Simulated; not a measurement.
# N4B2Li6, r2SCAN: a self-consistent calculation at fixed positions

Program: an electronic-structure code (development build), plane waves with its own PAW datasets. The cell is a slab in vacuum. It was generated, and needn't be a real material.

## Input

Lengths are in Å, energies in eV and positions fractional. Keys for the starting density, mixing and convergence are left out.

```yaml
crystal:
  lattice:
    - [5.158492, 0.0, 0.0]
    - [0.295611, 4.610127, 0.0]
    - [0.0, 0.0, 14.566856]
  atoms:
    - { symbol: "N", position: [0.999992, 0.187044, 0.033483] }
    - { symbol: "N", position: [0.48926, 0.311673, 0.181009] }
    - { symbol: "N", position: [0.990096, 0.792838, 0.219866] }
    - { symbol: "N", position: [0.502418, 0.703828, 0.073734] }
    - { symbol: B, position: [0.033616, 0.003103, 0.269089] }
    - { symbol: B, position: [0.485098, 0.493583, 0.117744] }
    - { symbol: Li, position: [0.536837, 0.991092, 0.277844] }
    - { symbol: Li, position: [0.016235, 0.503003, 0.123609] }
    - { symbol: Li, position: [0.251949, 0.010961, 0.125098] }
    - { symbol: Li, position: [0.758988, 0.986323, 0.127598] }
    - { symbol: Li, position: [0.288063, 0.497353, 0.273722] }
    - { symbol: Li, position: [0.795406, 0.520095, 0.279034] }
kpoints:
  mp_grid: { grid: [4, 4, 1], shift: [0.0, 0.5, 0.0] }
magnetization:
  spin_polarized: false
scf:
  occupations: { method: fermi_dirac }
  lower_state_search: "off"
hamiltonian:
  pseudopotentials: { kind: paw }
  xc: r2scan
basis:
  ecutwfc: 500
```

## Result

- Free energy: -3080.0904 eV per cell, -256.6742 eV per atom (its zero depends on the PAW datasets)
- Energy extrapolated to zero smearing: -3079.9069 eV per cell
- Valence electrons: 44
- k-points at the start of the run: 8
- Spin: not polarised

Electrons near each atom are the smooth valence density's integral over a sphere (radii in Å: N 1.02, B 1.15, Li 1.40). The spheres may overlap, only waves up to 11 Å⁻¹ are summed, and the values aren't ionic charges.

| Atom | Electrons |
|---|---|
| N 1 | 4.34 |
| N 2 | 5.27 |
| N 3 | 5.29 |
| N 4 | 5.23 |
| B 5 | 3.78 |
| B 6 | 5.47 |
| Li 7 | 2.75 |
| Li 8 | 3.24 |
| Li 9 | 3.48 |
| Li 10 | 3.43 |
| Li 11 | 3.21 |
| Li 12 | 3.05 |

Long-wave Fourier components of the smooth valence density, as its integral over the cell times exp(-iG·r), in electrons:

| h k l | d, Å | Re | Im |
|---|---|---|---|
| 0 0 1 | 14.567 | 19.0 | -31.9 |
| 0 0 2 | 7.283 | -9.99 | -18.5 |
| 1 0 0 | 5.148 | 0.23 | -0.45 |
| 0 0 3 | 4.856 | -4.62 | -0.23 |
| 1 0 1 | 4.854 | -1.01 | 0.04 |
| 1 0 -1 | 4.854 | -0.41 | -0.86 |
| 0 1 0 | 4.610 | 0.13 | 0.54 |
| 0 1 1 | 4.395 | 1.72 | -0.55 |
| 0 1 -1 | 4.395 | -1.43 | -1.28 |
| 1 0 2 | 4.204 | -0.73 | 3.05 |
| 1 0 -2 | 4.204 | 0.49 | -3.16 |
| 0 1 2 | 3.895 | 0.91 | -1.57 |
| 0 1 -2 | 3.895 | 0.46 | -2.83 |
| 0 0 4 | 3.642 | 2.34 | -4.61 |

This state isn't known to be the ground state.
